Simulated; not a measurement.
# V2Cd3Cu6F8Yb, PBE: a self-consistent calculation at fixed positions

Program: an electronic-structure code (development build), plane waves with its own PAW datasets. The cell is a stack of two films. It was generated, and needn't be a real material.

## Input

Lengths are in Å, energies in eV and positions fractional. Keys for the starting density, mixing and convergence are left out.

```yaml
crystal:
  lattice:
    - [5.413482, -0.037306, -0.023685]
    - [-0.04904, 7.102537, -0.059811]
    - [-0.037632, -0.072291, 8.602908]
  atoms:
    - { symbol: V, position: [0.743626, 0.731647, 0.139786] }
    - { symbol: V, position: [0.423632, 0.204835, 0.342129] }
    - { symbol: Cd, position: [0.900132, 0.983791, 0.563024] }
    - { symbol: Cd, position: [0.866219, 0.467246, 0.56781] }
    - { symbol: Cu, position: [0.291333, 0.741179, 0.342691] }
    - { symbol: Cu, position: [0.832227, 0.222738, 0.133633] }
    - { symbol: F, position: [0.75566, 0.734079, 0.386982] }
    - { symbol: F, position: [0.359984, 0.227759, 0.086549] }
    - { symbol: F, position: [0.718813, 0.208984, 0.40945] }
    - { symbol: F, position: [0.461051, 0.754187, 0.054067] }
    - { symbol: F, position: [0.93013, 0.937589, 0.05511] }
    - { symbol: F, position: [0.210442, 0.423652, 0.403081] }
    - { symbol: F, position: [0.241508, 0.007793, 0.404118] }
    - { symbol: F, position: [0.913554, 0.522113, 0.091992] }
    - { symbol: Cu, position: [0.796629, 0.947949, 0.857539] }
    - { symbol: Cu, position: [0.315535, 0.926446, 0.872658] }
    - { symbol: Cu, position: [0.542202, 0.664522, 0.734237] }
    - { symbol: Cu, position: [0.068362, 0.185771, 0.723131] }
    - { symbol: Cd, position: [0.000109, 0.565333, 0.859876] }
    - { symbol: Yb, position: [0.526346, 0.304057, 0.886876] }
kpoints:
  mp_grid: { grid: [4, 3, 2], shift: [0.0, 0.5, 0.0] }
magnetization:
  spin_polarized: false
scf:
  occupations: { method: fermi_dirac }
  lower_state_search: "off"
hamiltonian:
  pseudopotentials: { kind: paw }
  xc: pbe
basis:
  ecutwfc: 420
```

## Result

- Free energy: -90592.3018 eV per cell, -4529.6151 eV per atom (its zero depends on the PAW datasets)
- Energy extrapolated to zero smearing: -90591.9390 eV per cell
- Valence electrons: 280
- k-points at the start of the run: 14
- Spin: not polarised

Electrons near each atom are the smooth valence density's integral over a sphere (radii in Å: V 1.40, Cd 1.40, Cu 1.40, F 0.96, Yb 1.40). The spheres may overlap, only waves up to 11 Å⁻¹ are summed, and the values aren't ionic charges.

| Atom | Electrons |
|---|---|
| V 1 | 13.30 |
| V 2 | 13.16 |
| Cd 3 | 18.91 |
| Cd 4 | 18.73 |
| Cu 5 | 18.17 |
| Cu 6 | 18.23 |
| F 7 | 6.64 |
| F 8 | 6.72 |
| F 9 | 6.81 |
| F 10 | 6.78 |
| F 11 | 6.75 |
| F 12 | 6.66 |
| F 13 | 6.77 |
| F 14 | 6.78 |
| Cu 15 | 18.84 |
| Cu 16 | 18.34 |
| Cu 17 | 18.34 |
| Cu 18 | 18.76 |
| Cd 19 | 18.86 |
| Yb 20 | 22.18 |

Long-wave Fourier components of the smooth valence density, as its integral over the cell times exp(-iG·r), in electrons:

| h k l | d, Å | Re | Im |
|---|---|---|---|
| 0 0 1 | 8.602 | 19.4 | 32.4 |
| 0 1 0 | 7.101 | 13.5 | -1.67 |
| 0 1 -1 | 5.522 | 5.07 | -2.06 |
| 0 1 1 | 5.431 | 4.40 | 1.46 |
| 1 0 0 | 5.413 | 15.5 | 28.4 |
| 1 0 -1 | 4.600 | -8.04 | -1.75 |
| 1 0 1 | 4.563 | -25.3 | 21.8 |
| 1 -1 0 | 4.334 | 0.05 | 0.56 |
| 0 0 2 | 4.301 | -5.80 | 37.6 |
| 1 1 0 | 4.276 | 7.22 | -15.2 |
| 1 -1 1 | 3.876 | -12.2 | 12.2 |
| 1 -1 -1 | 3.866 | 0.60 | -33.7 |
| 1 1 -1 | 3.856 | -22.2 | 18.3 |
| 1 1 1 | 3.803 | 6.98 | 10.1 |

This state isn't known to be the ground state.
